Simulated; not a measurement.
# Pb3Th, r2SCAN: a self-consistent calculation at fixed positions

Program: an electronic-structure code (development build), plane waves with its own PAW datasets. The cell is strained, with displaced atoms. It was generated, and needn't be a real material.

## Input

Lengths are in Å, energies in eV and positions fractional. Keys for the starting density, mixing and convergence are left out.

```yaml
crystal:
  lattice:
    - [4.909096, -0.061307, -0.066171]
    - [-0.061307, 4.777943, -0.037665]
    - [-0.066171, -0.037665, 4.799929]
  atoms:
    - { symbol: Pb, position: [0.977714, 0.493192, 0.471716] }
    - { symbol: Pb, position: [0.435349, 0.981443, 0.505719] }
    - { symbol: Pb, position: [0.459281, 0.493826, 0.030688] }
    - { symbol: Th, position: [0.055917, 0.035971, 0.006288] }
kpoints:
  mp_grid: { grid: [4, 4, 4], shift: [0.0, 0.5, 0.0] }
magnetization:
  spin_polarized: false
scf:
  occupations: { method: cold, width: 0.0298 }
  lower_state_search: "off"
hamiltonian:
  pseudopotentials: { kind: paw }
  xc: r2scan
basis:
  ecutwfc: 500
```

## Result

- Free energy: -49007.1453 eV per cell, -12251.7863 eV per atom (its zero depends on the PAW datasets)
- Energy extrapolated to zero smearing: -49007.1450 eV per cell
- Valence electrons: 54
- k-points at the start of the run: 32
- Spin: not polarised

Electrons near each atom are the smooth valence density's integral over a sphere (radii in Å: Pb 1.40, Th 1.40). The spheres may overlap, only waves up to 11 Å⁻¹ are summed, and the values aren't ionic charges.

| Atom | Electrons |
|---|---|
| Pb 1 | 12.17 |
| Pb 2 | 12.19 |
| Pb 3 | 12.20 |
| Th 4 | 8.61 |

Long-wave Fourier components of the smooth valence density, as its integral over the cell times exp(-iG·r), in electrons:

| h k l | d, Å | Re | Im |
|---|---|---|---|
| 1 0 0 | 4.907 | -2.60 | -8.14 |
| 0 0 1 | 4.798 | -3.32 | -3.85 |
| 0 1 0 | 4.776 | -3.57 | -1.30 |
| 1 0 -1 | 3.479 | -3.99 | -1.31 |
| 1 -1 0 | 3.467 | -3.60 | -2.13 |
| 0 1 -1 | 3.413 | -3.61 | -5.27 |
| 1 0 1 | 3.384 | -4.35 | -2.03 |
| 1 1 0 | 3.379 | -3.77 | -5.97 |
| 0 1 1 | 3.358 | -4.08 | 1.17 |
| 1 -1 -1 | 2.821 | 23.3 | 4.18 |
| 1 1 -1 | 2.803 | 21.8 | 5.28 |
| 1 -1 1 | 2.800 | 23.5 | 3.23 |
| 1 1 1 | 2.724 | 21.3 | 4.41 |
| 2 0 0 | 2.453 | 16.5 | 7.23 |

This state isn't known to be the ground state.
